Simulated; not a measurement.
# Eu4Ga4Sn4, a composed functional: a self-consistent calculation at fixed positions

Program: an electronic-structure code (development build), plane waves with its own PAW datasets. The cell matches entry 4339610 of the Crystallography Open Database, at 0.971 times its volume per atom.

## Input

Lengths are in Å, energies in eV and positions fractional. Keys for the starting density, mixing and convergence are left out.

```yaml
crystal:
  lattice:
    - [4.47978314, 0.0, 0.0]
    - [-2.23989157, 3.87960726, 0.0]
    - [0.0, 0.0, 17.88922973]
  atoms:
    - { symbol: Eu, position: [0.0, 0.0, 0.0] }
    - { symbol: Eu, position: [0.0, 0.0, 0.5] }
    - { symbol: Eu, position: [0.0, 0.0, 0.25] }
    - { symbol: Eu, position: [0.0, 0.0, 0.75] }
    - { symbol: Ga, position: [0.6667, 0.3333, 0.16205] }
    - { symbol: Ga, position: [0.3334, 0.6667, 0.66205] }
    - { symbol: Ga, position: [0.6667, 0.3333, 0.33795] }
    - { symbol: Ga, position: [0.3333, 0.6666, 0.83795] }
    - { symbol: Sn, position: [0.3333, 0.6667, 0.11684] }
    - { symbol: Sn, position: [0.6666, 0.3333, 0.61684] }
    - { symbol: Sn, position: [0.3333, 0.6667, 0.38316] }
    - { symbol: Sn, position: [0.6667, 0.3334, 0.88316] }
kpoints:
  mp_grid: { grid: [5, 5, 1], shift: [0.0, 0.0, 0.5] }
magnetization:
  spin_polarized: false
scf:
  occupations: { method: fermi_dirac }
  lower_state_search: "off"
hamiltonian:
  pseudopotentials: { kind: paw }
  xc: { exchange: pbe, correlation: none }
basis:
  ecutwfc: 420
```

## Result

- Free energy: -73425.9266 eV per cell, -6118.8272 eV per atom (its zero depends on the PAW datasets)
- Energy extrapolated to zero smearing: -73425.0355 eV per cell
- Valence electrons: 176
- k-points at the start of the run: 9
- Spin: not polarised

Electrons near each atom are the smooth valence density's integral over a sphere (radii in Å: Eu 1.40, Ga 1.40, Sn 1.40). The spheres may overlap, only waves up to 11 Å⁻¹ are summed, and the values aren't ionic charges.

| Atom | Electrons |
|---|---|
| Eu 1 | 14.70 |
| Eu 2 | 14.70 |
| Eu 3 | 14.82 |
| Eu 4 | 14.82 |
| Ga 5 | 12.15 |
| Ga 6 | 12.15 |
| Ga 7 | 12.15 |
| Ga 8 | 12.15 |
| Sn 9 | 12.40 |
| Sn 10 | 12.40 |
| Sn 11 | 12.40 |
| Sn 12 | 12.40 |

Long-wave Fourier components of the smooth valence density, as its integral over the cell times exp(-iG·r), in electrons:

| h k l | d, Å | Re | Im |
|---|---|---|---|
| 0 0 2 | 8.945 | -16.9 | 0.00 |
| 0 0 4 | 4.472 | -16.9 | 0.00 |
| 0 1 0 | 3.880 | 6.16 | 0.00 |
| 1 0 0 | 3.880 | 6.16 | 0.00 |
| 1 -1 0 | 3.880 | 6.15 | 0.00 |
| 0 1 1 | 3.792 | -7.43 | -0.01 |
| 0 1 -1 | 3.792 | 7.42 | 0.01 |
| 1 0 1 | 3.792 | 7.43 | -0.01 |
| 1 0 -1 | 3.792 | -7.42 | 0.01 |
| 1 -1 1 | 3.792 | -7.43 | 0.02 |
| 1 -1 -1 | 3.792 | 7.43 | -0.02 |
| 0 1 2 | 3.559 | 6.91 | -0.01 |
| 0 1 -2 | 3.559 | 6.92 | 0.01 |
| 1 0 2 | 3.559 | 6.91 | 0.01 |

A later search on this cell and these settings reached a state 4.7 meV per atom lower, so the state above isn't the ground state.
